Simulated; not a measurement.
# Hg, a composed functional: a self-consistent calculation at fixed positions

Program: an electronic-structure code (development build), plane waves with its own PAW datasets. The system is an isolated atom, molecule or cluster in a periodic box.

## Input

Lengths are in Å, energies in eV and positions fractional. Keys for the starting density, mixing and convergence are left out.

```yaml
crystal:
  lattice:
    - [10.750127, 0.0, 0.0]
    - [0.0, 8.350588, 0.0]
    - [0.0, 0.0, 8.435344]
  atoms:
    - { symbol: Hg, position: [0.228043, 0.6332, 0.052472] }
kpoints:
  mp_grid: { grid: [1, 1, 1], shift: [0.0, 0.0, 0.0] }
magnetization:
  spin_polarized: false
scf:
  occupations: { method: gaussian, width: 0.0376 }
  lower_state_search: "off"
hamiltonian:
  pseudopotentials: { kind: paw }
  xc: { exchange: rpbe, correlation: pbe }
basis:
  ecutwfc: 420
```

## Result

- Free energy: -13828.2975 eV per cell, -13828.2975 eV per atom (its zero depends on the PAW datasets)
- Energy extrapolated to zero smearing: -13828.2975 eV per cell
- Valence electrons: 20
- k-points at the start of the run: 1
- Spin: not polarised

Electrons near each atom are the smooth valence density's integral over a sphere (radii in Å: Hg 1.40). The spheres may overlap, only waves up to 11 Å⁻¹ are summed, and the values aren't ionic charges.

| Atom | Electrons |
|---|---|
| Hg 1 | 18.47 |

Long-wave Fourier components of the smooth valence density, as its integral over the cell times exp(-iG·r), in electrons:

| h k l | d, Å | Re | Im |
|---|---|---|---|
| 1 0 0 | 10.750 | 2.64 | -19.0 |
| 0 0 1 | 8.435 | 17.7 | -6.06 |
| 0 1 0 | 8.351 | -12.5 | 13.9 |
| 1 0 1 | 6.636 | -3.43 | -17.7 |
| 1 0 -1 | 6.636 | 8.10 | -16.1 |
| 1 1 0 | 6.595 | 11.6 | 13.7 |
| 1 -1 0 | 6.595 | -14.9 | 10.1 |
| 0 1 1 | 5.934 | -6.90 | 16.1 |
| 0 1 -1 | 5.934 | -15.3 | 8.52 |
| 2 0 0 | 5.375 | -16.4 | -4.65 |
| 1 1 1 | 5.195 | 14.5 | 8.71 |
| 1 1 -1 | 5.195 | 6.09 | 15.8 |
| 1 -1 1 | 5.195 | -10.2 | 13.5 |
| 1 -1 -1 | 5.195 | -16.3 | 4.44 |

This state isn't known to be the ground state.
